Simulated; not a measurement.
# CoSe, ωPBEh: a self-consistent calculation at fixed positions

Program: an electronic-structure code (development build), plane waves with its own PAW datasets. The cell is a known structure type with other elements put in, at an estimated volume. It was generated, and needn't be a real material.

## Input

Lengths are in Å, energies in eV and positions fractional. Keys for the starting density, mixing and convergence are left out.

```yaml
crystal:
  lattice:
    - [0.0, 2.78364, 2.78364]
    - [2.78364, 0.0, 2.78364]
    - [2.78364, 2.78364, 0.0]
  atoms:
    - { symbol: Co, position: [0.25, 0.25, 0.25], spin: 3.0 }
    - { symbol: Se, position: [0.0, 0.0, 0.0], spin: 0.0 }
kpoints:
  mp_grid: { grid: [6, 6, 6], shift: [0, 0, 0] }
magnetization:
  spin_polarized: true
scf:
  occupations: { method: fermi_dirac, width: 0.0118 }
hamiltonian:
  pseudopotentials: { kind: paw }
  xc: wpbeh
basis:
  ecutwfc: 420
```

## Result

- Free energy: -10596.2374 eV per cell, -5298.1187 eV per atom (its zero depends on the PAW datasets)
- Energy extrapolated to zero smearing: -10596.2374 eV per cell
- Valence electrons: 33
- k-points at the start of the run: 16
- Spin: collinear
- Total spin moment of the cell: about 3.0 μB

Electrons near each atom are the smooth valence density's integral over a sphere (radii in Å: Co 1.39, Se 1.40). The spheres may overlap, only waves up to 11 Å⁻¹ are summed, and the values aren't ionic charges. The spin moments are the program's own, from other spheres that don't overlap.

| Atom | Electrons | Spin moment, μB |
|---|---|---|
| Co 1 | 16.27 | 2.58 |
| Se 2 | 15.25 | 0.13 |

Long-wave Fourier components of the smooth valence density, as the integral over the cell of the density times exp(-iG·r), in electrons:

| h k l | d, Å | Re | Im |
|---|---|---|---|
| 0 0 1 | 3.214 | 11.4 | -12.9 |
| 0 1 0 | 3.214 | 11.4 | -12.9 |
| 1 0 0 | 3.214 | 11.4 | -12.9 |
| 1 1 1 | 3.214 | 11.4 | 12.9 |
| 0 1 1 | 2.784 | -1.64 | 0.00 |
| 1 0 1 | 2.784 | -1.64 | 0.00 |
| 1 1 0 | 2.784 | -1.64 | 0.00 |
| 0 1 -1 | 1.968 | 17.1 | 0.00 |
| 1 0 -1 | 1.968 | 17.1 | 0.00 |
| 1 1 2 | 1.968 | 17.1 | 0.00 |
| 1 2 1 | 1.968 | 17.1 | 0.00 |
| 1 -1 0 | 1.968 | 17.1 | 0.00 |
| 2 1 1 | 1.968 | 17.1 | 0.00 |
| 0 1 2 | 1.679 | 6.36 | 8.10 |

This state isn't known to be the ground state.
